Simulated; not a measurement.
# AuNaBa4O8, PBE: a self-consistent calculation at fixed positions

Program: an electronic-structure code (development build), plane waves with its own PAW datasets. The cell is strained, with displaced atoms. It was generated, and needn't be a real material.

## Input

Lengths are in Å, energies in eV and positions fractional. Keys for the starting density, mixing and convergence are left out.

```yaml
crystal:
  lattice:
    - [0.018925, 6.097471, -0.015828]
    - [5.964347, 0.018925, 0.046558]
    - [2.931305, 3.078708, -7.921141]
  atoms:
    - { symbol: Au, position: [0.995134, 0.992317, 0.998707] }
    - { symbol: Na, position: [0.50933, 0.50505, 0.995287] }
    - { symbol: Ba, position: [0.616334, 0.11431, 0.754891] }
    - { symbol: Ba, position: [0.12027, 0.617127, 0.768721] }
    - { symbol: Ba, position: [0.392857, 0.875103, 0.237022] }
    - { symbol: Ba, position: [0.890016, 0.394432, 0.226348] }
    - { symbol: O, position: [0.343017, 0.355752, 0.300391] }
    - { symbol: O, position: [0.656621, 0.651408, 0.697075] }
    - { symbol: O, position: [0.271674, 0.267969, 0.479425] }
    - { symbol: O, position: [0.749286, 0.727133, 0.518773] }
    - { symbol: O, position: [0.251102, 0.242849, 0.984415] }
    - { symbol: O, position: [0.227745, 0.763346, 0.007384] }
    - { symbol: O, position: [0.763538, 0.755383, 0.000129] }
    - { symbol: O, position: [0.761796, 0.230203, 0.997439] }
kpoints:
  mp_grid: { grid: [3, 3, 3], shift: [0.5, 0.0, 0.0] }
magnetization:
  spin_polarized: false
scf:
  occupations: { method: fermi_dirac }
  lower_state_search: "off"
hamiltonian:
  pseudopotentials: { kind: paw }
  xc: pbe
basis:
  ecutwfc: 420
```

## Result

- Free energy: -42975.6289 eV per cell, -3069.6878 eV per atom (its zero depends on the PAW datasets)
- Energy extrapolated to zero smearing: -42975.6102 eV per cell
- Valence electrons: 116
- k-points at the start of the run: 14
- Spin: not polarised

Electrons near each atom are the smooth valence density's integral over a sphere (radii in Å: Au 1.40, Na 1.40, Ba 1.40, O 0.95). The spheres may overlap, only waves up to 11 Å⁻¹ are summed, and the values aren't ionic charges.

| Atom | Electrons |
|---|---|
| Au 1 | 18.28 |
| Na 2 | 8.58 |
| Ba 3 | 7.33 |
| Ba 4 | 7.34 |
| Ba 5 | 7.33 |
| Ba 6 | 7.34 |
| O 7 | 5.68 |
| O 8 | 5.70 |
| O 9 | 5.62 |
| O 10 | 5.63 |
| O 11 | 5.58 |
| O 12 | 5.65 |
| O 13 | 5.64 |
| O 14 | 5.62 |

Long-wave Fourier components of the smooth valence density, as its integral over the cell times exp(-iG·r), in electrons:

| h k l | d, Å | Re | Im |
|---|---|---|---|
| 0 0 1 | 7.936 | 37.3 | 0.74 |
| 1 0 1 | 5.702 | 3.46 | 0.70 |
| 1 0 0 | 5.682 | 2.60 | 0.99 |
| 0 1 0 | 5.611 | 1.04 | 1.88 |
| 0 1 1 | 5.554 | 4.02 | 1.85 |
| 1 1 1 | 4.277 | 20.9 | 0.77 |
| 1 -1 0 | 4.250 | 21.1 | -1.11 |
| 1 0 2 | 4.006 | 21.5 | 0.96 |
| 0 1 -1 | 3.988 | 18.5 | 0.42 |
| 1 0 -1 | 3.986 | 20.4 | 0.78 |
| 0 0 2 | 3.968 | 23.9 | 0.52 |
| 0 1 2 | 3.928 | 19.9 | 0.18 |
| 1 1 0 | 3.777 | 4.97 | 2.07 |
| 1 -1 1 | 3.770 | 6.84 | 0.54 |

This state isn't known to be the ground state.
